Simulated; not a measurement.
# Li2NiTl, r2SCANh: a self-consistent calculation at fixed positions

Program: an electronic-structure code (development build), plane waves with its own PAW datasets. The cell is a known structure type with other elements put in, then strained and with its atoms displaced. It was generated, and needn't be a real material.

## Input

Lengths are in Å, energies in eV and positions fractional. Keys for the starting density, mixing and convergence are left out.

```yaml
crystal:
  lattice:
    - [0.018261, 3.139817, 3.160902]
    - [3.167455, -0.00617, 3.185332]
    - [3.140889, 3.137681, 0.020397]
  atoms:
    - { symbol: Li, position: [0.310103, 0.207398, 0.275191] }
    - { symbol: Ni, position: [0.725889, 0.650803, 0.849935] }
    - { symbol: Li, position: [0.472991, 0.52366, 0.484162] }
    - { symbol: Tl, position: [0.016188, 0.064903, 0.941703] }
kpoints:
  mp_grid: { grid: [3, 3, 3], shift: [0, 0, 0] }
magnetization:
  spin_polarized: false
scf:
  occupations: { method: gaussian, width: 0.0186 }
hamiltonian:
  pseudopotentials: { kind: paw }
  xc: r2scanh
basis:
  ecutwfc: 500
```

## Result

The hybrid ran on the mesh above. Its free energy and density were then corrected to a 5×5×5 mesh, by adding the change that an r2SCAN run showed between the two meshes.

- Free energy: -17710.9102 eV per cell, -4427.7275 eV per atom (its zero depends on the PAW datasets)
- Valence electrons: 37
- k-points at the start of the run: 14
- Spin: not polarised

Electrons near each atom are the smooth valence density's integral over a sphere (radii in Å: Li 1.40, Ni 1.38, Tl 1.40). The spheres may overlap, only waves up to 11 Å⁻¹ are summed, and the values aren't ionic charges.

| Atom | Electrons |
|---|---|
| Li 1 | 2.94 |
| Ni 2 | 17.81 |
| Li 3 | 2.82 |
| Tl 4 | 11.62 |

Long-wave Fourier components of the smooth valence density, as its integral over the cell times exp(-iG·r), in electrons:

| h k l | d, Å | Re | Im |
|---|---|---|---|
| 0 1 0 | 3.659 | -2.62 | 7.08 |
| 1 1 1 | 3.650 | 8.95 | -14.2 |
| 1 0 0 | 3.622 | 3.17 | 11.6 |
| 0 0 1 | 3.618 | 14.1 | 12.7 |
| 1 1 0 | 3.163 | -3.59 | -13.2 |
| 0 1 1 | 3.145 | -6.75 | -0.52 |
| 1 0 1 | 3.142 | -5.21 | 9.82 |
| 1 2 1 | 2.246 | 15.3 | 5.56 |
| 0 1 -1 | 2.230 | 9.75 | 7.91 |
| 2 1 1 | 2.228 | 18.1 | 1.77 |
| 1 -1 0 | 2.226 | 17.2 | -4.29 |
| 1 1 2 | 2.220 | 17.5 | -4.56 |
| 1 0 -1 | 2.214 | 15.1 | 5.71 |
| 1 2 0 | 1.914 | 10.4 | -2.85 |

This state isn't known to be the ground state.
